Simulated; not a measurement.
# RhHf, a composed functional: a self-consistent calculation at fixed positions

Program: an electronic-structure code (development build), plane waves with its own PAW datasets. The cell matches entry 1522742 of the Crystallography Open Database, at 1.040 times its volume per atom.

## Input

Lengths are in Å, energies in eV and positions fractional. Keys for the starting density, mixing and convergence are left out.

```yaml
crystal:
  lattice:
    - [3.269203, 0.0, 0.0]
    - [0.0, 3.269203, 0.0]
    - [0.0, 0.0, 3.269203]
  atoms:
    - { symbol: Rh, position: [0.5, 0.5, 0.5] }
    - { symbol: Hf, position: [0.0, 0.0, 0.0] }
kpoints:
  mp_grid: { grid: [6, 6, 6], shift: [0.0, 0.0, 0.0] }
magnetization:
  spin_polarized: false
scf:
  occupations: { method: fermi_dirac, width: 0.0217 }
  lower_state_search: "off"
hamiltonian:
  pseudopotentials: { kind: paw }
  xc: { exchange: pbe, correlation: pbe }
basis:
  ecutwfc: 420
```

## Result

- Free energy: -22125.9393 eV per cell, -11062.9697 eV per atom (its zero depends on the PAW datasets)
- Energy extrapolated to zero smearing: -22125.9377 eV per cell
- Valence electrons: 43
- k-points at the start of the run: 20
- Spin: not polarised

Electrons near each atom are the smooth valence density's integral over a sphere (radii in Å: Rh 1.40, Hf 1.40). The spheres may overlap, only waves up to 11 Å⁻¹ are summed, and the values aren't ionic charges.

| Atom | Electrons |
|---|---|
| Rh 1 | 16.40 |
| Hf 2 | 24.00 |

Long-wave Fourier components of the smooth valence density, as its integral over the cell times exp(-iG·r), in electrons:

| h k l | d, Å | Re | Im |
|---|---|---|---|
| 0 0 1 | 3.269 | 6.81 | 0.00 |
| 0 1 0 | 3.269 | 6.81 | 0.00 |
| 1 0 0 | 3.269 | 6.81 | 0.00 |
| 0 1 1 | 2.312 | 22.2 | 0.00 |
| 0 1 -1 | 2.312 | 22.2 | 0.00 |
| 1 0 1 | 2.312 | 22.2 | 0.00 |
| 1 0 -1 | 2.312 | 22.2 | 0.00 |
| 1 1 0 | 2.312 | 22.2 | 0.00 |
| 1 -1 0 | 2.312 | 22.2 | 0.00 |
| 1 1 1 | 1.887 | 5.35 | 0.00 |
| 1 1 -1 | 1.887 | 5.35 | 0.00 |
| 1 -1 1 | 1.887 | 5.35 | 0.00 |
| 1 -1 -1 | 1.887 | 5.35 | 0.00 |
| 0 0 2 | 1.635 | 13.7 | 0.00 |

This state isn't known to be the ground state.
